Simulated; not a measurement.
# S6Ga6Se, PBE: a self-consistent calculation at fixed positions

Program: an electronic-structure code (development build), plane waves with its own PAW datasets. The cell is a crystal's, with a point defect. It was generated, and needn't be a real material.

## Input

Lengths are in Å, energies in eV and positions fractional. Keys for the starting density, mixing and convergence are left out.

```yaml
crystal:
  lattice:
    - [0.018488, 4.016047, -0.090832]
    - [8.171247, -1.968562, 0.057468]
    - [-2.465682, 0.213801, -9.824332]
  atoms:
    - { symbol: S, position: [0.418883, 0.883453, 0.173584] }
    - { symbol: S, position: [0.521411, 0.098049, 0.85994] }
    - { symbol: S, position: [0.144659, 0.30601, 0.535756] }
    - { symbol: S, position: [0.8115, 0.679772, 0.451883] }
    - { symbol: Ga, position: [0.716842, 0.538035, 0.183341] }
    - { symbol: Ga, position: [0.215427, 0.478373, 0.779692] }
    - { symbol: Ga, position: [0.474205, 0.886568, 0.383682] }
    - { symbol: Ga, position: [0.553739, 0.132662, 0.576449] }
    - { symbol: S, position: [0.198554, 0.300638, 0.17218] }
    - { symbol: S, position: [0.84193, 0.718627, 0.809237] }
    - { symbol: Ga, position: [0.846663, 0.712881, 0.083148] }
    - { symbol: Ga, position: [0.136402, 0.288724, 0.930921] }
    - { symbol: Se, position: [0.09226, 0.059635, 0.35065] }
kpoints:
  mp_grid: { grid: [5, 3, 2], shift: [0.0, 0.0, 0.0] }
magnetization:
  spin_polarized: false
scf:
  occupations: { method: methfessel_paxton, width: 0.1737 }
  lower_state_search: "off"
hamiltonian:
  pseudopotentials: { kind: paw }
  xc: pbe
total_charge: 1
basis:
  ecutwfc: 420
```

## Result

- Free energy: -33583.0307 eV per cell, -2583.3101 eV per atom (its zero depends on the PAW datasets)
- Energy extrapolated to zero smearing: -33583.0260 eV per cell
- Valence electrons: 129
- k-points at the start of the run: 16
- Spin: not polarised

Electrons near each atom are the smooth valence density's integral over a sphere (radii in Å: S 1.32, Ga 1.40, Se 1.40). The spheres may overlap, only waves up to 11 Å⁻¹ are summed, and the values aren't ionic charges.

| Atom | Electrons |
|---|---|
| S 1 | 5.42 |
| S 2 | 5.03 |
| S 3 | 5.23 |
| S 4 | 4.97 |
| Ga 5 | 12.15 |
| Ga 6 | 11.68 |
| Ga 7 | 12.25 |
| Ga 8 | 11.77 |
| S 9 | 5.08 |
| S 10 | 4.92 |
| Ga 11 | 12.25 |
| Ga 12 | 11.86 |
| Se 13 | 14.98 |

Long-wave Fourier components of the smooth valence density, as its integral over the cell times exp(-iG·r), in electrons:

| h k l | d, Å | Re | Im |
|---|---|---|---|
| 0 0 1 | 9.813 | 0.07 | -15.7 |
| 0 1 0 | 7.930 | 3.22 | -4.71 |
| 0 1 -1 | 7.074 | -44.9 | 18.4 |
| 0 1 1 | 5.539 | -7.99 | -8.17 |
| 0 0 2 | 4.907 | -2.99 | 10.4 |
| 0 1 -2 | 4.723 | 6.31 | -25.7 |
| 0 2 -1 | 4.036 | -14.2 | 12.5 |
| 0 2 0 | 3.965 | 0.44 | -9.91 |
| 1 0 0 | 3.909 | 3.15 | -5.53 |
| 1 -1 0 | 3.872 | 13.8 | -1.25 |
| 0 1 2 | 3.778 | 16.4 | 11.5 |
| 1 -1 1 | 3.736 | -2.55 | -13.5 |
| 1 0 -1 | 3.652 | 2.45 | 4.36 |
| 1 0 1 | 3.612 | 26.2 | 2.08 |

This state isn't known to be the ground state.
